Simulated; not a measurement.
# SrFe2As2, PBE: a self-consistent calculation at fixed positions

Program: an electronic-structure code (development build), plane waves with its own PAW datasets. The cell is disordered. It was generated, and needn't be a real material.

## Input

Lengths are in Å, energies in eV and positions fractional. Keys for the starting density, mixing and convergence are left out.

```yaml
crystal:
  lattice:
    - [4.063908, 0.019632, 0.79744]
    - [0.258636, 4.91185, -0.610565]
    - [-0.06315, 0.597556, 4.692297]
  atoms:
    - { symbol: Sr, position: [0.729166, 0.030815, 0.827551] }
    - { symbol: Fe, position: [0.147939, 0.967193, 0.263193] }
    - { symbol: Fe, position: [0.268115, 0.367023, 0.55708] }
    - { symbol: As, position: [0.131175, 0.501835, 0.068355] }
    - { symbol: As, position: [0.644316, 0.710561, 0.342854] }
kpoints:
  mp_grid: { grid: [5, 4, 4], shift: [0.5, 0.0, 0.0] }
magnetization:
  spin_polarized: false
scf:
  occupations: { method: fermi_dirac }
  lower_state_search: "off"
hamiltonian:
  pseudopotentials: { kind: paw }
  xc: pbe
basis:
  ecutwfc: 420
```

## Result

- Free energy: -22215.5022 eV per cell, -4443.1004 eV per atom (its zero depends on the PAW datasets)
- Energy extrapolated to zero smearing: -22215.3607 eV per cell
- Valence electrons: 72
- k-points at the start of the run: 42
- Spin: not polarised

Electrons near each atom are the smooth valence density's integral over a sphere (radii in Å: Sr 1.40, Fe 1.40, As 1.40). The spheres may overlap, only waves up to 11 Å⁻¹ are summed, and the values aren't ionic charges.

| Atom | Electrons |
|---|---|
| Sr 1 | 8.23 |
| Fe 2 | 15.73 |
| Fe 3 | 15.58 |
| As 4 | 14.21 |
| As 5 | 14.30 |

Long-wave Fourier components of the smooth valence density, as its integral over the cell times exp(-iG·r), in electrons:

| h k l | d, Å | Re | Im |
|---|---|---|---|
| 0 1 0 | 4.954 | -4.39 | 3.55 |
| 0 0 1 | 4.655 | -6.40 | -18.3 |
| 1 0 0 | 4.073 | 6.31 | -16.8 |
| 0 1 -1 | 3.398 | -14.6 | 5.70 |
| 0 1 1 | 3.386 | 16.1 | -1.37 |
| 1 0 1 | 3.378 | 4.38 | -3.14 |
| 1 1 0 | 3.197 | -12.0 | 5.48 |
| 1 -1 0 | 3.097 | 15.2 | 12.3 |
| 1 0 -1 | 2.825 | 14.9 | 7.62 |
| 1 1 1 | 2.823 | -13.7 | 2.58 |
| 1 -1 1 | 2.760 | -29.5 | -6.23 |
| 1 1 -1 | 2.481 | 18.8 | 7.58 |
| 0 2 0 | 2.477 | 12.6 | 8.53 |
| 1 -1 -1 | 2.429 | -9.77 | 6.99 |

This state isn't known to be the ground state.
